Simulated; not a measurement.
# O6Se2Ag6Ir2, PBE: a self-consistent calculation at fixed positions

Program: an electronic-structure code (development build), plane waves with its own PAW datasets. The cell is disordered. It was generated, and needn't be a real material.

## Input

Lengths are in Å, energies in eV and positions fractional. Keys for the starting density, mixing and convergence are left out.

```yaml
crystal:
  lattice:
    - [7.192809, -0.419615, 0.608778]
    - [-0.247334, 5.943634, -0.157197]
    - [-0.082507, 0.307268, 5.898009]
  atoms:
    - { symbol: O, position: [0.311423, 0.443643, 0.798638] }
    - { symbol: O, position: [0.664552, 0.731167, 0.322853] }
    - { symbol: O, position: [0.70623, 0.247398, 0.762521] }
    - { symbol: O, position: [0.510669, 0.81193, 0.104121] }
    - { symbol: O, position: [0.565723, 0.971849, 0.822415] }
    - { symbol: O, position: [0.911622, 0.614681, 0.801672] }
    - { symbol: Se, position: [0.606822, 0.574072, 0.854836] }
    - { symbol: Se, position: [0.45388, 0.223215, 0.574734] }
    - { symbol: Ag, position: [0.889931, 0.481205, 0.25376] }
    - { symbol: Ag, position: [0.564477, 0.205, 0.136339] }
    - { symbol: Ag, position: [0.028938, 0.294308, 0.65928] }
    - { symbol: Ag, position: [0.283009, 0.502796, 0.187424] }
    - { symbol: Ag, position: [0.396077, 0.765034, 0.559435] }
    - { symbol: Ag, position: [0.845799, 0.923286, 0.013145] }
    - { symbol: Ir, position: [0.23994, 0.01183, 0.919294] }
    - { symbol: Ir, position: [0.0894, 0.936415, 0.369885] }
kpoints:
  mp_grid: { grid: [3, 3, 3], shift: [0.0, 0.0, 0.0] }
magnetization:
  spin_polarized: false
scf:
  occupations: { method: fermi_dirac }
  lower_state_search: "off"
hamiltonian:
  pseudopotentials: { kind: paw }
  xc: pbe
basis:
  ecutwfc: 420
```

## Result

- Free energy: -83729.1410 eV per cell, -5233.0713 eV per atom (its zero depends on the PAW datasets)
- Energy extrapolated to zero smearing: -83728.9172 eV per cell
- Valence electrons: 216
- k-points at the start of the run: 14
- Spin: not polarised

Electrons near each atom are the smooth valence density's integral over a sphere (radii in Å: O 0.95, Se 1.40, Ag 1.40, Ir 1.40). The spheres may overlap, only waves up to 11 Å⁻¹ are summed, and the values aren't ionic charges.

| Atom | Electrons |
|---|---|
| O 1 | 5.49 |
| O 2 | 5.39 |
| O 3 | 5.45 |
| O 4 | 5.43 |
| O 5 | 5.47 |
| O 6 | 5.40 |
| Se 7 | 14.88 |
| Se 8 | 14.86 |
| Ag 9 | 17.89 |
| Ag 10 | 18.10 |
| Ag 11 | 17.95 |
| Ag 12 | 17.95 |
| Ag 13 | 18.07 |
| Ag 14 | 18.01 |
| Ir 15 | 15.55 |
| Ir 16 | 15.47 |

Long-wave Fourier components of the smooth valence density, as its integral over the cell times exp(-iG·r), in electrons:

| h k l | d, Å | Re | Im |
|---|---|---|---|
| 1 0 0 | 7.176 | -17.0 | -6.25 |
| 0 1 0 | 5.917 | -1.66 | -4.63 |
| 0 0 1 | 5.890 | 16.1 | 0.35 |
| 1 -1 0 | 4.816 | 1.28 | -3.32 |
| 1 0 1 | 4.718 | -1.83 | 12.0 |
| 1 0 -1 | 4.404 | -8.22 | 31.1 |
| 1 1 0 | 4.349 | -1.16 | -6.68 |
| 0 1 1 | 4.245 | 17.3 | 11.0 |
| 0 1 -1 | 4.107 | -2.99 | -3.18 |
| 1 -1 1 | 3.766 | 7.72 | 3.29 |
| 1 -1 -1 | 3.692 | 23.8 | -10.4 |
| 1 1 1 | 3.616 | 21.7 | 18.8 |
| 2 0 0 | 3.588 | 17.6 | 10.9 |
| 1 1 -1 | 3.392 | -25.6 | 24.4 |

This state isn't known to be the ground state.
